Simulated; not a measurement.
# Mn2P2Zn2, a composed functional: a self-consistent calculation at fixed positions

Program: an electronic-structure code (development build), plane waves with its own PAW datasets. The cell is a known structure type with other elements put in, at an estimated volume. It was generated, and needn't be a real material.

## Input

Lengths are in Å, energies in eV and positions fractional. Keys for the starting density, mixing and convergence are left out.

```yaml
crystal:
  lattice:
    - [3.634694, 0.0, 0.0]
    - [0.0, 3.634694, 0.0]
    - [0.0, 0.0, 6.777776]
  atoms:
    - { symbol: Mn, position: [0.0, 0.0, 0.0], spin: 4.5 }
    - { symbol: Mn, position: [0.5, 0.5, 0.0], spin: 4.5 }
    - { symbol: P, position: [0.0, 0.5, 0.1764] }
    - { symbol: P, position: [0.5, 0.0, 0.8236] }
    - { symbol: Zn, position: [0.0, 0.5, 0.6414] }
    - { symbol: Zn, position: [0.5, 0.0, 0.3586] }
kpoints:
  mp_grid: { grid: [5, 5, 3], shift: [0, 0, 0] }
magnetization:
  spin_polarized: true
scf:
  occupations: { method: fermi_dirac }
hamiltonian:
  pseudopotentials: { kind: paw }
  xc:
    exchange: pbe
    correlation: pbe
    exx: { coeff: 0.465, omega: 0.219 }
basis:
  ecutwfc: 420
```

## Result

- Free energy: -15943.8803 eV per cell, -2657.3134 eV per atom (its zero depends on the PAW datasets)
- Energy extrapolated to zero smearing: -15943.8603 eV per cell
- Valence electrons: 64
- k-points at the start of the run: 12
- Spin: collinear
- Total spin moment of the cell: about 6.9 μB

Electrons near each atom are the smooth valence density's integral over a sphere (radii in Å: Mn 1.40, P 1.39, Zn 1.40). The spheres may overlap, only waves up to 11 Å⁻¹ are summed, and the values aren't ionic charges. The spin moments are the program's own, from other spheres that don't overlap.

| Atom | Electrons | Spin moment, μB |
|---|---|---|
| Mn 1 | 15.52 | 3.37 |
| Mn 2 | 15.52 | 3.37 |
| P 3 | 5.32 | -0.12 |
| P 4 | 5.32 | -0.12 |
| Zn 5 | 10.96 | -0.03 |
| Zn 6 | 10.96 | -0.03 |

Long-wave Fourier components of the smooth valence density, as its integral over the cell times exp(-iG·r), in electrons:

| h k l | d, Å | Re | Im |
|---|---|---|---|
| 0 0 1 | 6.778 | 17.4 | 0.00 |
| 0 0 2 | 3.389 | 16.0 | 0.00 |
| 0 1 1 | 3.203 | 0.00 | -9.86 |
| 0 1 -1 | 3.203 | 0.00 | 9.86 |
| 1 0 1 | 3.203 | 0.00 | 9.86 |
| 1 0 -1 | 3.203 | 0.00 | -9.86 |
| 1 1 0 | 2.570 | 0.93 | 0.00 |
| 1 -1 0 | 2.570 | 0.93 | 0.00 |
| 0 1 2 | 2.479 | 0.00 | 16.5 |
| 0 1 -2 | 2.479 | 0.00 | -16.5 |
| 1 0 2 | 2.479 | 0.00 | -16.5 |
| 1 0 -2 | 2.479 | 0.00 | 16.5 |
| 1 1 1 | 2.403 | 26.2 | 0.00 |
| 1 1 -1 | 2.403 | 26.2 | 0.00 |

This state isn't known to be the ground state.
